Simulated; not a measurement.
# K2F6YRb, PBE: a self-consistent calculation at fixed positions

Program: an electronic-structure code (development build), plane waves with its own PAW datasets. The cell is a known structure type with other elements put in, at an estimated volume. It was generated, and needn't be a real material.

## Input

Lengths are in Å, energies in eV and positions fractional. Keys for the starting density, mixing and convergence are left out.

```yaml
crystal:
  lattice:
    - [0.0, 4.666705, 4.666705]
    - [4.666705, 0.0, 4.666705]
    - [4.666705, 4.666705, 0.0]
  atoms:
    - { symbol: K, position: [0.25, 0.25, 0.25] }
    - { symbol: K, position: [0.75, 0.75, 0.75] }
    - { symbol: F, position: [0.78, 0.22, 0.22] }
    - { symbol: F, position: [0.22, 0.78, 0.22] }
    - { symbol: F, position: [0.22, 0.78, 0.78] }
    - { symbol: F, position: [0.78, 0.22, 0.78] }
    - { symbol: F, position: [0.22, 0.22, 0.78] }
    - { symbol: F, position: [0.78, 0.78, 0.22] }
    - { symbol: "Y", position: [0.0, 0.0, 0.0] }
    - { symbol: Rb, position: [0.5, 0.5, 0.5] }
kpoints:
  mp_grid: { grid: [4, 4, 4], shift: [0.0, 0.0, 0.0] }
magnetization:
  spin_polarized: false
scf:
  occupations: { method: fermi_dirac, width: 0.0221 }
  lower_state_search: "off"
hamiltonian:
  pseudopotentials: { kind: paw }
  xc: pbe
basis:
  ecutwfc: 420
```

## Result

- Free energy: -15056.7608 eV per cell, -1505.6761 eV per atom (its zero depends on the PAW datasets)
- Energy extrapolated to zero smearing: -15056.7608 eV per cell
- Valence electrons: 80
- k-points at the start of the run: 8
- Spin: not polarised

Electrons near each atom are the smooth valence density's integral over a sphere (radii in Å: K 1.40, F 0.96, Y 1.40, Rb 1.40). The spheres may overlap, only waves up to 11 Å⁻¹ are summed, and the values aren't ionic charges.

| Atom | Electrons |
|---|---|
| K 1 | 7.76 |
| K 2 | 7.76 |
| F 3 | 6.74 |
| F 4 | 6.74 |
| F 5 | 6.74 |
| F 6 | 6.74 |
| F 7 | 6.74 |
| F 8 | 6.74 |
| Y 9 | 9.64 |
| Rb 10 | 7.54 |

Long-wave Fourier components of the smooth valence density, as its integral over the cell times exp(-iG·r), in electrons:

| h k l | d, Å | Re | Im |
|---|---|---|---|
| 0 0 1 | 5.389 | 8.90 | 0.00 |
| 0 1 0 | 5.389 | 8.90 | 0.00 |
| 1 0 0 | 5.389 | 8.90 | 0.00 |
| 1 1 1 | 5.389 | 8.90 | 0.00 |
| 0 1 1 | 4.667 | 14.5 | 0.00 |
| 1 0 1 | 4.667 | 14.5 | 0.00 |
| 1 1 0 | 4.667 | 14.5 | 0.00 |
| 0 1 -1 | 3.300 | 11.5 | 0.00 |
| 1 0 -1 | 3.300 | 11.5 | 0.00 |
| 1 1 2 | 3.300 | 11.5 | 0.00 |
| 1 -1 0 | 3.300 | 11.5 | 0.00 |
| 1 2 1 | 3.300 | 11.5 | 0.00 |
| 2 1 1 | 3.300 | 11.5 | 0.00 |
| 0 1 2 | 2.814 | -0.62 | 0.00 |

This state isn't known to be the ground state.
